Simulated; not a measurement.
# N6Mg6B2, a composed functional: a self-consistent calculation at fixed positions

Program: an electronic-structure code (development build), plane waves with its own PAW datasets. The cell is strained, with displaced atoms. It was generated, and needn't be a real material.

## Input

Lengths are in Å, energies in eV and positions fractional. Keys for the starting density, mixing and convergence are left out.

```yaml
crystal:
  lattice:
    - [1.805672, 3.09711, 5.7e-05]
    - [-1.798732, 3.09311, -0.003229]
    - [0.014869, -0.008285, 16.296269]
  atoms:
    - { symbol: "N", position: [0.342025, 0.322698, 0.249101] }
    - { symbol: "N", position: [0.666406, 0.673555, 0.75092] }
    - { symbol: "N", position: [0.994488, 0.001533, 0.082398] }
    - { symbol: "N", position: [0.994581, 0.98846, 0.584086] }
    - { symbol: "N", position: [0.995694, 0.001804, 0.41745] }
    - { symbol: "N", position: [0.004325, 0.001596, 0.915017] }
    - { symbol: Mg, position: [0.322872, 0.346868, 0.122931] }
    - { symbol: Mg, position: [0.672147, 0.668089, 0.620778] }
    - { symbol: Mg, position: [0.341568, 0.318496, 0.376261] }
    - { symbol: Mg, position: [0.677569, 0.662786, 0.875119] }
    - { symbol: Mg, position: [0.998291, 0.994874, 0.245622] }
    - { symbol: Mg, position: [0.982153, 0.017329, 0.751985] }
    - { symbol: B, position: [0.987523, 0.006915, 0.002975] }
    - { symbol: B, position: [0.992013, 0.004965, 0.502238] }
kpoints:
  mp_grid: { grid: [6, 6, 2], shift: [0.0, 0.0, 0.0] }
magnetization:
  spin_polarized: false
scf:
  occupations: { method: fermi_dirac }
  lower_state_search: "off"
hamiltonian:
  pseudopotentials: { kind: paw }
  xc: { exchange: { pbe: 0.62, rpw86: 0.38 }, correlation: pbe }
basis:
  ecutwfc: 420
```

## Result

- Free energy: -14205.7784 eV per cell, -1014.6985 eV per atom (its zero depends on the PAW datasets)
- Energy extrapolated to zero smearing: -14205.7782 eV per cell
- Valence electrons: 96
- k-points at the start of the run: 40
- Spin: not polarised

Electrons near each atom are the smooth valence density's integral over a sphere (radii in Å: N 1.02, Mg 1.40, B 1.15). The spheres may overlap, only waves up to 11 Å⁻¹ are summed, and the values aren't ionic charges.

| Atom | Electrons |
|---|---|
| N 1 | 4.93 |
| N 2 | 4.92 |
| N 3 | 5.23 |
| N 4 | 5.18 |
| N 5 | 5.11 |
| N 6 | 5.05 |
| Mg 7 | 9.36 |
| Mg 8 | 9.34 |
| Mg 9 | 9.33 |
| Mg 10 | 9.42 |
| Mg 11 | 9.46 |
| Mg 12 | 9.47 |
| B 13 | 4.25 |
| B 14 | 4.27 |

Long-wave Fourier components of the smooth valence density, as its integral over the cell times exp(-iG·r), in electrons:

| h k l | d, Å | Re | Im |
|---|---|---|---|
| 0 0 1 | 16.296 | 0.29 | 0.07 |
| 0 0 2 | 8.148 | -12.8 | -0.35 |
| 0 0 3 | 5.432 | -1.67 | 0.05 |
| 0 0 4 | 4.074 | -12.0 | -0.72 |
| 0 0 5 | 3.259 | 2.17 | -0.20 |
| 1 0 0 | 3.118 | 14.1 | 1.75 |
| 0 1 0 | 3.112 | 13.8 | -0.57 |
| 1 1 0 | 3.095 | 12.6 | 1.11 |
| 1 0 1 | 3.063 | -23.6 | 0.12 |
| 1 0 -1 | 3.062 | 25.5 | -1.08 |
| 0 1 -1 | 3.058 | 22.4 | 0.13 |
| 0 1 1 | 3.055 | -23.6 | -0.21 |
| 1 1 -1 | 3.041 | -22.9 | 0.20 |
| 1 1 1 | 3.040 | 24.0 | -0.40 |

This state isn't known to be the ground state.
